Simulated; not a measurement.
# Pd3In2, PBE: a self-consistent calculation at fixed positions

Program: an electronic-structure code (development build), plane waves with its own PAW datasets. The cell is a known structure type with other elements put in, then strained and with its atoms displaced. It was generated, and needn't be a real material.

## Input

Lengths are in Å, energies in eV and positions fractional. Keys for the starting density, mixing and convergence are left out.

```yaml
crystal:
  lattice:
    - [4.926614, -0.000579, -0.000613]
    - [-2.463809, 4.266646, -0.000203]
    - [-2.464109, 1.4218, 5.096018]
  atoms:
    - { symbol: Pd, position: [0.987966, 0.017663, 0.042139] }
    - { symbol: Pd, position: [0.441799, 0.579248, 0.192615] }
    - { symbol: Pd, position: [0.597064, 0.391198, 0.879381] }
    - { symbol: In, position: [0.912505, 0.257507, 0.383577] }
    - { symbol: In, position: [0.21767, 0.746131, 0.693809] }
kpoints:
  mp_grid: { grid: [5, 5, 4], shift: [0.5, 0.5, 0.5] }
magnetization:
  spin_polarized: false
scf:
  occupations: { method: fermi_dirac }
  lower_state_search: "off"
hamiltonian:
  pseudopotentials: { kind: paw }
  xc: pbe
basis:
  ecutwfc: 420
```

## Result

- Free energy: -32114.7631 eV per cell, -6422.9526 eV per atom (its zero depends on the PAW datasets)
- Energy extrapolated to zero smearing: -32114.7248 eV per cell
- Valence electrons: 80
- k-points at the start of the run: 50
- Spin: not polarised

Electrons near each atom are the smooth valence density's integral over a sphere (radii in Å: Pd 1.40, In 1.40). The spheres may overlap, only waves up to 11 Å⁻¹ are summed, and the values aren't ionic charges.

| Atom | Electrons |
|---|---|
| Pd 1 | 17.11 |
| Pd 2 | 17.24 |
| Pd 3 | 17.16 |
| In 4 | 11.40 |
| In 5 | 11.40 |

Long-wave Fourier components of the smooth valence density, as its integral over the cell times exp(-iG·r), in electrons:

| h k l | d, Å | Re | Im |
|---|---|---|---|
| 0 0 1 | 5.096 | 20.1 | -5.03 |
| 1 -1 -1 | 4.110 | -0.25 | 5.98 |
| 0 1 0 | 4.110 | -10.0 | -3.75 |
| 1 0 0 | 4.109 | -0.78 | -0.20 |
| 1 0 -1 | 3.726 | -7.44 | 7.16 |
| 1 -1 0 | 3.726 | 12.0 | 5.55 |
| 0 1 1 | 3.725 | -1.24 | -1.36 |
| 0 1 -1 | 2.847 | 3.31 | -1.96 |
| 1 -1 -2 | 2.847 | -1.52 | 3.14 |
| 1 0 1 | 2.846 | -3.50 | 1.51 |
| 0 0 2 | 2.548 | -2.52 | 0.52 |
| 1 0 -2 | 2.486 | 29.1 | 11.0 |
| 1 -1 1 | 2.485 | 36.5 | -15.9 |
| 0 1 2 | 2.485 | 33.4 | -17.2 |

This state isn't known to be the ground state.
